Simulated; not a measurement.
# SrSn6GeTe, r2SCAN: a self-consistent calculation at fixed positions

Program: an electronic-structure code (development build), plane waves with its own PAW datasets. The cell is a known structure type with other elements put in, at an estimated volume. It was generated, and needn't be a real material.

## Input

Lengths are in Å, energies in eV and positions fractional. Keys for the starting density, mixing and convergence are left out.

```yaml
crystal:
  lattice:
    - [3.109923, 5.386545, 0.0]
    - [-3.109923, 5.386545, 0.0]
    - [0.0, 0.0, 6.635202]
  atoms:
    - { symbol: Sr, position: [0.0, 0.0, 0.0] }
    - { symbol: Sn, position: [0.38, 0.625, 0.3111] }
    - { symbol: Sn, position: [0.995, 0.38, 0.3111] }
    - { symbol: Sn, position: [0.625, 0.995, 0.3111] }
    - { symbol: Sn, position: [0.995, 0.625, 0.6889] }
    - { symbol: Sn, position: [0.625, 0.38, 0.6889] }
    - { symbol: Sn, position: [0.38, 0.995, 0.6889] }
    - { symbol: Ge, position: [0.6667, 0.6666, 0.5] }
    - { symbol: Te, position: [0.3333, 0.3334, 0.5] }
kpoints:
  mp_grid: { grid: [4, 4, 3], shift: [0.0, 0.0, 0.0] }
magnetization:
  spin_polarized: false
scf:
  occupations: { method: gaussian, width: 0.1498 }
  lower_state_search: "off"
hamiltonian:
  pseudopotentials: { kind: paw }
  xc: r2scan
basis:
  ecutwfc: 500
```

## Result

- Free energy: -51062.4276 eV per cell, -5673.6031 eV per atom (its zero depends on the PAW datasets)
- Energy extrapolated to zero smearing: -51062.4058 eV per cell
- Valence electrons: 124
- k-points at the start of the run: 17
- Spin: not polarised

Electrons near each atom are the smooth valence density's integral over a sphere (radii in Å: Sr 1.40, Sn 1.40, Ge 1.40, Te 1.40). The spheres may overlap, only waves up to 11 Å⁻¹ are summed, and the values aren't ionic charges.

| Atom | Electrons |
|---|---|
| Sr 1 | 8.15 |
| Sn 2 | 12.76 |
| Sn 3 | 12.76 |
| Sn 4 | 12.76 |
| Sn 5 | 12.76 |
| Sn 6 | 12.76 |
| Sn 7 | 12.76 |
| Ge 8 | 14.57 |
| Te 9 | 15.62 |

Long-wave Fourier components of the smooth valence density, as its integral over the cell times exp(-iG·r), in electrons:

| h k l | d, Å | Re | Im |
|---|---|---|---|
| 0 0 1 | 6.635 | -46.1 | 0.00 |
| 1 0 0 | 5.386 | -15.2 | 0.46 |
| 1 1 0 | 5.386 | -15.2 | -0.46 |
| 0 1 0 | 5.386 | -15.2 | 0.46 |
| 1 1 1 | 4.182 | 21.1 | 0.08 |
| 1 1 -1 | 4.182 | 21.1 | 0.08 |
| 1 0 1 | 4.182 | 21.1 | -0.08 |
| 1 0 -1 | 4.182 | 21.1 | -0.08 |
| 0 1 1 | 4.182 | 21.1 | -0.08 |
| 0 1 -1 | 4.182 | 21.1 | -0.08 |
| 0 0 2 | 3.318 | -12.7 | 0.00 |
| 2 1 0 | 3.110 | 0.82 | 0.00 |
| 1 2 0 | 3.110 | 0.82 | 0.00 |
| 1 -1 0 | 3.110 | 0.82 | 0.00 |

This state isn't known to be the ground state.
